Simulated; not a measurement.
# Os2Ni4O8, PBE +U: a self-consistent calculation at fixed positions

Program: an electronic-structure code (development build), plane waves with its own PAW datasets. The cell is a known structure type with other elements put in, at an estimated volume. It was generated, and needn't be a real material.

## Input

Lengths are in Å, energies in eV and positions fractional. Keys for the starting density, mixing and convergence are left out.

```yaml
crystal:
  lattice:
    - [0.0, 4.22242241, 4.22242241]
    - [4.22242241, 0.0, 4.22242241]
    - [4.22242241, 4.22242241, 0.0]
  atoms:
    - { symbol: Os, position: [0.0, 0.0, 0.0], spin: 2.0 }
    - { symbol: Os, position: [0.25, 0.25, 0.25], spin: -2.0 }
    - { symbol: Ni, position: [0.625, 0.625, 0.625], spin: 2.0 }
    - { symbol: Ni, position: [0.125, 0.625, 0.625], spin: -2.0 }
    - { symbol: Ni, position: [0.625, 0.625, 0.125], spin: 2.0 }
    - { symbol: Ni, position: [0.625, 0.125, 0.625], spin: -2.0 }
    - { symbol: O, position: [0.38, 0.38, 0.38] }
    - { symbol: O, position: [0.39, 0.87, 0.87] }
    - { symbol: O, position: [0.38, 0.38, 0.86] }
    - { symbol: O, position: [0.87, 0.39, 0.87] }
    - { symbol: O, position: [0.86, 0.38, 0.38] }
    - { symbol: O, position: [0.87, 0.87, 0.87] }
    - { symbol: O, position: [0.38, 0.86, 0.38] }
    - { symbol: O, position: [0.87, 0.87, 0.39] }
kpoints:
  mp_grid: { grid: [4, 4, 4], shift: [0.0, 0.0, 0.0] }
magnetization:
  spin_polarized: true
scf:
  occupations: { method: gaussian, width: 0.0283 }
  lower_state_search: "off"
hamiltonian:
  pseudopotentials: { kind: paw }
  xc: pbe
  hubbard:
    projectors: all-electron-ortho-atomic
    sites: [{ species: Ni, l: d, u_eff: 3.47 }]
basis:
  ecutwfc: 420
```

## Result

- Free energy: -50650.9215 eV per cell, -3617.9230 eV per atom (its zero depends on the PAW datasets)
- Energy extrapolated to zero smearing: -50650.9201 eV per cell
- Valence electrons: 152
- k-points at the start of the run: 18
- Spin: collinear
- Total spin moment of the cell: about 0.0 μB

Electrons near each atom are the smooth valence density's integral over a sphere (radii in Å: Os 1.40, Ni 1.38, O 0.95). The spheres may overlap, only waves up to 11 Å⁻¹ are summed, and the values aren't ionic charges. The spin moments are the program's own, from other spheres that don't overlap.

| Atom | Electrons | Spin moment, μB |
|---|---|---|
| Os 1 | 15.36 | 0.00 |
| Os 2 | 15.36 | 0.00 |
| Ni 3 | 17.66 | 1.46 |
| Ni 4 | 17.66 | -1.46 |
| Ni 5 | 17.66 | 1.46 |
| Ni 6 | 17.66 | -1.46 |
| O 7 | 5.72 | -0.05 |
| O 8 | 5.72 | 0.05 |
| O 9 | 5.72 | -0.05 |
| O 10 | 5.72 | 0.05 |
| O 11 | 5.72 | 0.05 |
| O 12 | 5.72 | -0.05 |
| O 13 | 5.72 | 0.05 |
| O 14 | 5.72 | -0.05 |

Long-wave Fourier components of the smooth valence density, as its integral over the cell times exp(-iG·r), in electrons:

| h k l | d, Å | Re | Im |
|---|---|---|---|
| 0 0 1 | 4.876 | -11.4 | 11.4 |
| 0 1 0 | 4.876 | -11.4 | 11.4 |
| 1 0 0 | 4.876 | -11.4 | 11.4 |
| 1 1 1 | 4.876 | -11.4 | -11.4 |
| 0 1 -1 | 2.986 | 17.8 | 0.00 |
| 1 0 -1 | 2.986 | 17.8 | 0.00 |
| 1 1 2 | 2.986 | 17.8 | 0.00 |
| 1 2 1 | 2.986 | 17.8 | 0.00 |
| 1 -1 0 | 2.986 | 17.8 | 0.00 |
| 2 1 1 | 2.986 | 17.8 | 0.00 |
| 0 1 2 | 2.546 | 24.8 | 24.8 |
| 0 2 1 | 2.546 | 24.8 | 24.8 |
| 1 0 2 | 2.546 | 24.8 | 24.8 |
| 1 1 -1 | 2.546 | 24.8 | -24.8 |

This state isn't known to be the ground state.
